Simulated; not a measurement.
# HSnTlCa, r2SCAN: a self-consistent calculation at fixed positions

Program: an electronic-structure code (development build), plane waves with its own PAW datasets. The cell is a known structure type with other elements put in, then strained and with its atoms displaced. It was generated, and needn't be a real material.

## Input

Lengths are in Å, energies in eV and positions fractional. Keys for the starting density, mixing and convergence are left out.

```yaml
crystal:
  lattice:
    - [2.328361, 4.225924, 0.079884]
    - [-2.302192, 4.210816, 0.137752]
    - [-0.065558, 0.142349, 5.327396]
  atoms:
    - { symbol: H, position: [0.650824, 0.691586, 0.949618] }
    - { symbol: Sn, position: [0.257657, 0.397521, 0.456987] }
    - { symbol: Tl, position: [0.641839, 0.655818, 0.638561] }
    - { symbol: Ca, position: [0.002332, 0.017413, 0.995668] }
kpoints:
  mp_grid: { grid: [5, 5, 4], shift: [0.0, 0.5, 0.0] }
magnetization:
  spin_polarized: false
scf:
  occupations: { method: fermi_dirac }
  lower_state_search: "off"
hamiltonian:
  pseudopotentials: { kind: paw }
  xc: r2scan
basis:
  ecutwfc: 500
```

## Result

- Free energy: -19334.9831 eV per cell, -4833.7458 eV per atom (its zero depends on the PAW datasets)
- Energy extrapolated to zero smearing: -19334.9773 eV per cell
- Valence electrons: 38
- k-points at the start of the run: 51
- Spin: not polarised

Electrons near each atom are the smooth valence density's integral over a sphere (radii in Å: H 0.66, Sn 1.40, Tl 1.40, Ca 1.40). The spheres may overlap, only waves up to 11 Å⁻¹ are summed, and the values aren't ionic charges.

| Atom | Electrons |
|---|---|
| H 1 | 0.69 |
| Sn 2 | 12.26 |
| Tl 3 | 11.57 |
| Ca 4 | 8.27 |

Long-wave Fourier components of the smooth valence density, as its integral over the cell times exp(-iG·r), in electrons:

| h k l | d, Å | Re | Im |
|---|---|---|---|
| 0 0 1 | 5.321 | -9.20 | 5.36 |
| 1 1 0 | 4.214 | -2.16 | -1.77 |
| 1 0 0 | 4.070 | 0.09 | -2.66 |
| 0 1 0 | 4.045 | -6.73 | 1.41 |
| 1 1 1 | 3.391 | 19.9 | -4.03 |
| 0 1 1 | 3.296 | 8.75 | -0.18 |
| 1 0 1 | 3.238 | 1.91 | 1.63 |
| 1 0 -1 | 3.228 | 15.8 | 8.44 |
| 1 1 -1 | 3.222 | 3.85 | -3.31 |
| 0 1 -1 | 3.149 | 20.6 | 2.19 |
| 0 0 2 | 2.660 | 10.7 | -1.56 |
| 2 1 0 | 2.409 | 15.5 | 4.71 |
| 1 2 0 | 2.394 | 16.0 | -1.78 |
| 1 -1 0 | 2.315 | 13.7 | 5.76 |

This state isn't known to be the ground state.
